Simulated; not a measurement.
# K4Ti4Mn2, r2SCAN: a self-consistent calculation at fixed positions

Program: an electronic-structure code (development build), plane waves with its own PAW datasets. The cell is a known structure type with other elements put in, at an estimated volume. It was generated, and needn't be a real material.

## Input

Lengths are in Å, energies in eV and positions fractional. Keys for the starting density, mixing and convergence are left out.

```yaml
crystal:
  lattice:
    - [0.0, 0.0, 6.055312]
    - [6.737945, 0.0, 0.0]
    - [3.368973, 6.202464, -3.027656]
  atoms:
    - { symbol: K, position: [0.14639, 0.19291, 0.29278] }
    - { symbol: K, position: [0.85361, 0.80709, 0.70722] }
    - { symbol: K, position: [0.35361, 0.48569, 0.70722] }
    - { symbol: K, position: [0.64639, 0.51431, 0.29278] }
    - { symbol: Ti, position: [0.89408, 0.30419, 0.78816] }
    - { symbol: Ti, position: [0.10592, 0.69581, 0.21184] }
    - { symbol: Ti, position: [0.60592, 0.09235, 0.21184] }
    - { symbol: Ti, position: [0.39408, 0.90765, 0.78816] }
    - { symbol: Mn, position: [0.25, 0.0, 0.0] }
    - { symbol: Mn, position: [0.75, 0.0, 0.0] }
kpoints:
  mp_grid: { grid: [4, 3, 3], shift: [0.0, 0.0, 0.5] }
magnetization:
  spin_polarized: false
scf:
  occupations: { method: fermi_dirac }
  lower_state_search: "off"
hamiltonian:
  pseudopotentials: { kind: paw }
  xc: r2scan
basis:
  ecutwfc: 500
```

## Result

- Free energy: -23980.9763 eV per cell, -2398.0976 eV per atom (its zero depends on the PAW datasets)
- Energy extrapolated to zero smearing: -23980.7812 eV per cell
- Valence electrons: 114
- k-points at the start of the run: 14
- Spin: not polarised

Electrons near each atom are the smooth valence density's integral over a sphere (radii in Å: K 1.40, Ti 1.40, Mn 1.40). The spheres may overlap, only waves up to 11 Å⁻¹ are summed, and the values aren't ionic charges.

| Atom | Electrons |
|---|---|
| K 1 | 7.96 |
| K 2 | 7.96 |
| K 3 | 7.96 |
| K 4 | 7.96 |
| Ti 5 | 10.82 |
| Ti 6 | 10.82 |
| Ti 7 | 10.82 |
| Ti 8 | 10.82 |
| Mn 9 | 14.77 |
| Mn 10 | 14.77 |

Long-wave Fourier components of the smooth valence density, as its integral over the cell times exp(-iG·r), in electrons:

| h k l | d, Å | Re | Im |
|---|---|---|---|
| 0 0 1 | 6.202 | 29.6 | 0.00 |
| 0 1 0 | 5.921 | 28.2 | 0.00 |
| 0 1 1 | 5.921 | 28.2 | 0.00 |
| 1 1 1 | 3.644 | 11.3 | 0.00 |
| 1 1 -1 | 3.644 | -11.3 | 0.00 |
| 1 -1 0 | 3.644 | -11.3 | 0.00 |
| 1 -1 -2 | 3.644 | 11.3 | 0.00 |
| 0 1 -1 | 3.524 | 29.6 | 0.00 |
| 0 1 2 | 3.524 | 29.6 | 0.00 |
| 0 2 1 | 3.369 | -12.1 | 0.00 |
| 0 0 2 | 3.101 | -22.7 | 0.00 |
| 2 0 -1 | 3.028 | 27.9 | 0.00 |
| 0 2 0 | 2.960 | 17.3 | 0.00 |
| 0 2 2 | 2.960 | 17.3 | 0.00 |

This state isn't known to be the ground state.
